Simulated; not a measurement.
# Sb2CaZn2, a composed functional: a self-consistent calculation at fixed positions

Program: an electronic-structure code (development build), plane waves with its own PAW datasets. The cell is a known structure type with other elements put in, at an estimated volume. It was generated, and needn't be a real material.

## Input

Lengths are in Å, energies in eV and positions fractional. Keys for the starting density, mixing and convergence are left out.

```yaml
crystal:
  lattice:
    - [4.352174, 0.0, 0.0]
    - [-2.176087, 3.769096, 0.0]
    - [0.0, 0.0, 7.330308]
  atoms:
    - { symbol: Sb, position: [0.3333, 0.6667, 0.2583] }
    - { symbol: Sb, position: [0.6667, 0.3333, 0.7417] }
    - { symbol: Ca, position: [0.0, 0.0, 0.0] }
    - { symbol: Zn, position: [0.3333, 0.6667, 0.6303] }
    - { symbol: Zn, position: [0.6667, 0.3333, 0.3697] }
kpoints:
  mp_grid: { grid: [5, 5, 3], shift: [0.0, 0.0, 0.0] }
magnetization:
  spin_polarized: false
scf:
  occupations: { method: fermi_dirac }
  lower_state_search: "off"
hamiltonian:
  pseudopotentials: { kind: paw }
  xc: { exchange: slater, correlation: pbe }
basis:
  ecutwfc: 420
```

## Result

- Free energy: -20735.2542 eV per cell, -4147.0508 eV per atom (its zero depends on the PAW datasets)
- Energy extrapolated to zero smearing: -20735.2435 eV per cell
- Valence electrons: 64
- k-points at the start of the run: 24
- Spin: not polarised

Electrons near each atom are the smooth valence density's integral over a sphere (radii in Å: Sb 1.40, Ca 1.40, Zn 1.40). The spheres may overlap, only waves up to 11 Å⁻¹ are summed, and the values aren't ionic charges.

| Atom | Electrons |
|---|---|
| Sb 1 | 13.26 |
| Sb 2 | 13.26 |
| Ca 3 | 8.45 |
| Zn 4 | 11.28 |
| Zn 5 | 11.28 |

Long-wave Fourier components of the smooth valence density, as its integral over the cell times exp(-iG·r), in electrons:

| h k l | d, Å | Re | Im |
|---|---|---|---|
| 0 0 1 | 7.330 | -7.88 | 0.00 |
| 1 0 0 | 3.769 | -13.3 | 0.00 |
| 0 1 0 | 3.769 | -13.3 | 0.00 |
| 1 -1 0 | 3.769 | -13.3 | 0.00 |
| 0 0 2 | 3.665 | -15.3 | 0.00 |
| 1 0 1 | 3.352 | 7.08 | 0.00 |
| 1 0 -1 | 3.352 | 18.1 | 0.00 |
| 0 1 1 | 3.352 | 18.1 | 0.00 |
| 0 1 -1 | 3.352 | 7.08 | 0.00 |
| 1 -1 1 | 3.352 | 18.1 | 0.00 |
| 1 -1 -1 | 3.352 | 7.09 | 0.00 |
| 1 0 2 | 2.628 | 1.32 | 0.00 |
| 1 0 -2 | 2.628 | 25.3 | 0.00 |
| 0 1 2 | 2.628 | 25.3 | 0.00 |

This state isn't known to be the ground state.
